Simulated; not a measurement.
# CaSn2Ge2, r2SCAN: a self-consistent calculation at fixed positions

Program: an electronic-structure code (development build), plane waves with its own PAW datasets. The cell is a known structure type with other elements put in, then strained and with its atoms displaced. It was generated, and needn't be a real material.

## Input

Lengths are in Å, energies in eV and positions fractional. Keys for the starting density, mixing and convergence are left out.

```yaml
crystal:
  lattice:
    - [4.536052, 0.151311, -0.159152]
    - [-2.136987, 3.784974, 0.171733]
    - [-0.273518, 0.182882, 7.595098]
  atoms:
    - { symbol: Ca, position: [0.9507, 0.007456, 0.006333] }
    - { symbol: Sn, position: [0.381795, 0.709567, 0.653081] }
    - { symbol: Sn, position: [0.640705, 0.279592, 0.361803] }
    - { symbol: Ge, position: [0.328346, 0.670551, 0.246373] }
    - { symbol: Ge, position: [0.564515, 0.266549, 0.74147] }
kpoints:
  mp_grid: { grid: [5, 5, 3], shift: [0.0, 0.5, 0.5] }
magnetization:
  spin_polarized: false
scf:
  occupations: { method: fermi_dirac }
  lower_state_search: "off"
hamiltonian:
  pseudopotentials: { kind: paw }
  xc: r2scan
basis:
  ecutwfc: 500
```

## Result

- Free energy: -22503.8639 eV per cell, -4500.7728 eV per atom (its zero depends on the PAW datasets)
- Energy extrapolated to zero smearing: -22503.8300 eV per cell
- Valence electrons: 66
- k-points at the start of the run: 38
- Spin: not polarised

Electrons near each atom are the smooth valence density's integral over a sphere (radii in Å: Ca 1.40, Sn 1.40, Ge 1.40). The spheres may overlap, only waves up to 11 Å⁻¹ are summed, and the values aren't ionic charges.

| Atom | Electrons |
|---|---|
| Ca 1 | 8.37 |
| Sn 2 | 12.46 |
| Sn 3 | 12.28 |
| Ge 4 | 12.98 |
| Ge 5 | 13.22 |

Long-wave Fourier components of the smooth valence density, as its integral over the cell times exp(-iG·r), in electrons:

| h k l | d, Å | Re | Im |
|---|---|---|---|
| 0 0 1 | 7.573 | -7.00 | 0.37 |
| 1 0 0 | 4.022 | -22.8 | -2.42 |
| 0 1 0 | 3.850 | -4.07 | -1.76 |
| 0 0 2 | 3.787 | -20.1 | -1.74 |
| 1 -1 0 | 3.784 | -13.9 | 2.13 |
| 1 0 -1 | 3.610 | 17.0 | 6.54 |
| 1 -1 -1 | 3.509 | 5.21 | -0.52 |
| 0 1 1 | 3.506 | 14.2 | 4.35 |
| 1 0 1 | 3.497 | 11.1 | -5.57 |
| 0 1 -1 | 3.363 | 2.77 | -1.89 |
| 1 -1 1 | 3.273 | 18.4 | 5.95 |
| 1 0 -2 | 2.812 | 31.3 | 5.70 |
| 1 -1 -2 | 2.801 | 3.07 | 2.89 |
| 0 1 2 | 2.772 | 25.0 | -0.20 |

This state isn't known to be the ground state.
